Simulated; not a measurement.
# Os2Tm4Sb4, r2SCAN: a self-consistent calculation at fixed positions

Program: an electronic-structure code (development build), plane waves with its own PAW datasets. The cell is a known structure type with other elements put in, at an estimated volume. It was generated, and needn't be a real material.

## Input

Lengths are in Å, energies in eV and positions fractional. Keys for the starting density, mixing and convergence are left out.

```yaml
crystal:
  lattice:
    - [4.290233, 0.0, 0.0]
    - [-2.145116, 3.715453, 0.0]
    - [0.0, 0.0, 14.43594]
  atoms:
    - { symbol: Os, position: [0.0, 0.0, 0.25] }
    - { symbol: Os, position: [0.0, 0.0, 0.75] }
    - { symbol: Tm, position: [0.3333, 0.6667, 0.61764] }
    - { symbol: Tm, position: [0.6666, 0.3333, 0.11764] }
    - { symbol: Tm, position: [0.3333, 0.6667, 0.88236] }
    - { symbol: Tm, position: [0.6667, 0.3334, 0.38236] }
    - { symbol: Sb, position: [0.0, 0.0, 0.0] }
    - { symbol: Sb, position: [0.0, 0.0, 0.5] }
    - { symbol: Sb, position: [0.3333, 0.6667, 0.25] }
    - { symbol: Sb, position: [0.6666, 0.3333, 0.75] }
kpoints:
  mp_grid: { grid: [5, 5, 2], shift: [0.0, 0.0, 0.5] }
magnetization:
  spin_polarized: false
scf:
  occupations: { method: fermi_dirac }
  lower_state_search: standard
hamiltonian:
  pseudopotentials: { kind: paw }
  xc: r2scan
basis:
  ecutwfc: 500
```

## Result

- Free energy: -100484.7643 eV per cell, -10048.4764 eV per atom (its zero depends on the PAW datasets)
- Energy extrapolated to zero smearing: -100484.1412 eV per cell
- Valence electrons: 184
- k-points at the start of the run: 25
- Spin: not polarised

Electrons near each atom are the smooth valence density's integral over a sphere (radii in Å: Os 1.40, Tm 1.40, Sb 1.40). The spheres may overlap, only waves up to 11 Å⁻¹ are summed, and the values aren't ionic charges.

| Atom | Electrons |
|---|---|
| Os 1 | 15.19 |
| Os 2 | 15.19 |
| Tm 3 | 20.91 |
| Tm 4 | 20.91 |
| Tm 5 | 20.91 |
| Tm 6 | 20.91 |
| Sb 7 | 13.30 |
| Sb 8 | 13.30 |
| Sb 9 | 13.70 |
| Sb 10 | 13.70 |

Long-wave Fourier components of the smooth valence density, as its integral over the cell times exp(-iG·r), in electrons:

| h k l | d, Å | Re | Im |
|---|---|---|---|
| 0 0 2 | 7.218 | -20.9 | 0.00 |
| 0 1 0 | 3.716 | -2.43 | 0.01 |
| 1 0 0 | 3.716 | -2.43 | -0.01 |
| 1 -1 0 | 3.716 | -2.44 | -0.01 |
| 0 0 4 | 3.609 | -5.38 | 0.00 |
| 0 1 1 | 3.598 | -22.8 | 0.00 |
| 0 1 -1 | 3.598 | 22.9 | -0.01 |
| 1 0 1 | 3.598 | 22.9 | 0.00 |
| 1 0 -1 | 3.598 | -22.9 | 0.00 |
| 1 -1 1 | 3.598 | -22.9 | -0.01 |
| 1 -1 -1 | 3.598 | 22.9 | 0.01 |
| 0 1 2 | 3.304 | 5.68 | -0.01 |
| 0 1 -2 | 3.304 | 5.69 | 0.01 |
| 1 0 2 | 3.304 | 5.68 | 0.01 |

This state isn't known to be the ground state.
